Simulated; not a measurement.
# Cr2F6, r2SCAN +U: a self-consistent calculation at fixed positions

Program: an electronic-structure code (development build), plane waves with its own PAW datasets. The cell matches entry 2102652 of the Crystallography Open Database, at 1.028 times its volume per atom.

## Input

Lengths are in Å, energies in eV and positions fractional. Keys for the starting density, mixing and convergence are left out.

```yaml
crystal:
  lattice:
    - [2.51618275, 1.45271796, 4.44542272]
    - [-2.51618275, 1.45271796, 4.44542272]
    - [0.0, -2.90543592, 4.44542272]
  atoms:
    - { symbol: Cr, position: [0.0, 0.0, 0.0] }
    - { symbol: Cr, position: [0.5, 0.5, 0.5] }
    - { symbol: F, position: [0.8653, 0.6347, 0.25] }
    - { symbol: F, position: [0.25, 0.8653, 0.6347] }
    - { symbol: F, position: [0.6347, 0.25, 0.8653] }
    - { symbol: F, position: [0.1347, 0.3653, 0.75] }
    - { symbol: F, position: [0.75, 0.1347, 0.3653] }
    - { symbol: F, position: [0.3653, 0.75, 0.1347] }
kpoints:
  mp_grid: { grid: [4, 4, 4], shift: [0.0, 0.0, 0.0] }
magnetization:
  spin_polarized: true
scf:
  occupations: { method: fermi_dirac }
hamiltonian:
  pseudopotentials: { kind: paw }
  xc: r2scan
  hubbard:
    projectors: all-electron-ortho-atomic
    sites: [{ species: Cr, l: d, u_eff: 4.47 }]
basis:
  ecutwfc: 500
```

## Result

- Free energy: -11627.1154 eV per cell, -1453.3894 eV per atom (its zero depends on the PAW datasets)
- Energy extrapolated to zero smearing: -11627.1154 eV per cell
- Valence electrons: 70
- k-points at the start of the run: 36 (the crystal's symmetry wasn't imposed)
- Spin: collinear
- Total spin moment of the cell: about 0.0 μB

Electrons near each atom are the smooth valence density's integral over a sphere (radii in Å: Cr 1.40, F 0.96). The spheres may overlap, only waves up to 11 Å⁻¹ are summed, and the values aren't ionic charges. The spin moments are the program's own, from other spheres that don't overlap.

| Atom | Electrons | Spin moment, μB |
|---|---|---|
| Cr 1 | 14.00 | -2.44 |
| Cr 2 | 14.00 | 2.44 |
| F 3 | 6.80 | 0.00 |
| F 4 | 6.80 | 0.00 |
| F 5 | 6.80 | 0.00 |
| F 6 | 6.80 | 0.00 |
| F 7 | 6.80 | 0.00 |
| F 8 | 6.80 | 0.00 |

Long-wave Fourier components of the smooth valence density, as its integral over the cell times exp(-iG·r), in electrons:

| h k l | d, Å | Re | Im |
|---|---|---|---|
| 0 1 1 | 3.648 | 26.1 | 0.00 |
| 1 0 1 | 3.648 | 26.1 | 0.00 |
| 1 1 0 | 3.648 | 26.1 | 0.00 |
| 2 1 1 | 2.648 | 11.7 | 0.00 |
| 1 2 1 | 2.648 | 11.7 | 0.00 |
| 1 1 2 | 2.648 | 11.7 | 0.00 |
| 1 -1 0 | 2.516 | 2.65 | 0.00 |
| 0 1 -1 | 2.516 | 2.65 | 0.00 |
| 1 0 -1 | 2.516 | 2.65 | 0.00 |
| 2 2 2 | 2.223 | -12.1 | 0.00 |
| 2 0 1 | 2.190 | 20.4 | 0.00 |
| 0 2 1 | 2.190 | -20.4 | 0.00 |
| 0 1 2 | 2.190 | 20.4 | 0.00 |
| 1 0 2 | 2.190 | -20.4 | 0.00 |

This state isn't known to be the ground state.
